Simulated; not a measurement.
# Sb2PrPt2, a composed functional: a self-consistent calculation at fixed positions

Program: an electronic-structure code (development build), plane waves with its own PAW datasets. The cell is a known structure type with other elements put in, at an estimated volume. It was generated, and needn't be a real material.

## Input

Lengths are in Å, energies in eV and positions fractional. Keys for the starting density, mixing and convergence are left out.

```yaml
crystal:
  lattice:
    - [0.0, 4.569512, 0.0]
    - [4.569512, 0.0, 0.0]
    - [2.284756, 2.284756, -5.751834]
  atoms:
    - { symbol: Sb, position: [0.372, 0.372, 0.256] }
    - { symbol: Sb, position: [0.628, 0.628, 0.744] }
    - { symbol: Pr, position: [0.0, 0.0, 0.0] }
    - { symbol: Pt, position: [0.75, 0.25, 0.5] }
    - { symbol: Pt, position: [0.25, 0.75, 0.5] }
kpoints:
  mp_grid: { grid: [4, 4, 3], shift: [0.0, 0.0, 0.0] }
magnetization:
  spin_polarized: false
scf:
  occupations: { method: fermi_dirac }
  lower_state_search: "off"
hamiltonian:
  pseudopotentials: { kind: paw }
  xc: { exchange: pbe, correlation: vwn5 }
basis:
  ecutwfc: 420
```

## Result

- Free energy: -45321.5351 eV per cell, -9064.3070 eV per atom (its zero depends on the PAW datasets)
- Energy extrapolated to zero smearing: -45321.2538 eV per cell
- Valence electrons: 79
- k-points at the start of the run: 17
- Spin: not polarised

Electrons near each atom are the smooth valence density's integral over a sphere (radii in Å: Sb 1.40, Pr 1.40, Pt 1.40). The spheres may overlap, only waves up to 11 Å⁻¹ are summed, and the values aren't ionic charges.

| Atom | Electrons |
|---|---|
| Sb 1 | 13.29 |
| Sb 2 | 13.29 |
| Pr 3 | 10.36 |
| Pt 4 | 17.07 |
| Pt 5 | 17.07 |

Long-wave Fourier components of the smooth valence density, as its integral over the cell times exp(-iG·r), in electrons:

| h k l | d, Å | Re | Im |
|---|---|---|---|
| 0 0 1 | 5.752 | -22.2 | 0.00 |
| 0 1 0 | 4.247 | -7.39 | 0.00 |
| 0 1 1 | 4.247 | -7.39 | 0.00 |
| 1 0 0 | 4.247 | -7.39 | 0.00 |
| 1 0 1 | 4.247 | -7.39 | 0.00 |
| 1 1 1 | 3.231 | 1.63 | 0.00 |
| 1 -1 0 | 3.231 | 1.64 | 0.00 |
| 0 1 2 | 2.937 | 18.4 | 0.00 |
| 0 1 -1 | 2.937 | 18.4 | 0.00 |
| 1 0 2 | 2.937 | 18.4 | 0.00 |
| 1 0 -1 | 2.937 | 18.4 | 0.00 |
| 0 0 2 | 2.876 | 8.99 | 0.00 |
| 1 1 0 | 2.817 | 25.1 | 0.00 |
| 1 1 2 | 2.817 | 25.1 | 0.00 |

This state isn't known to be the ground state.
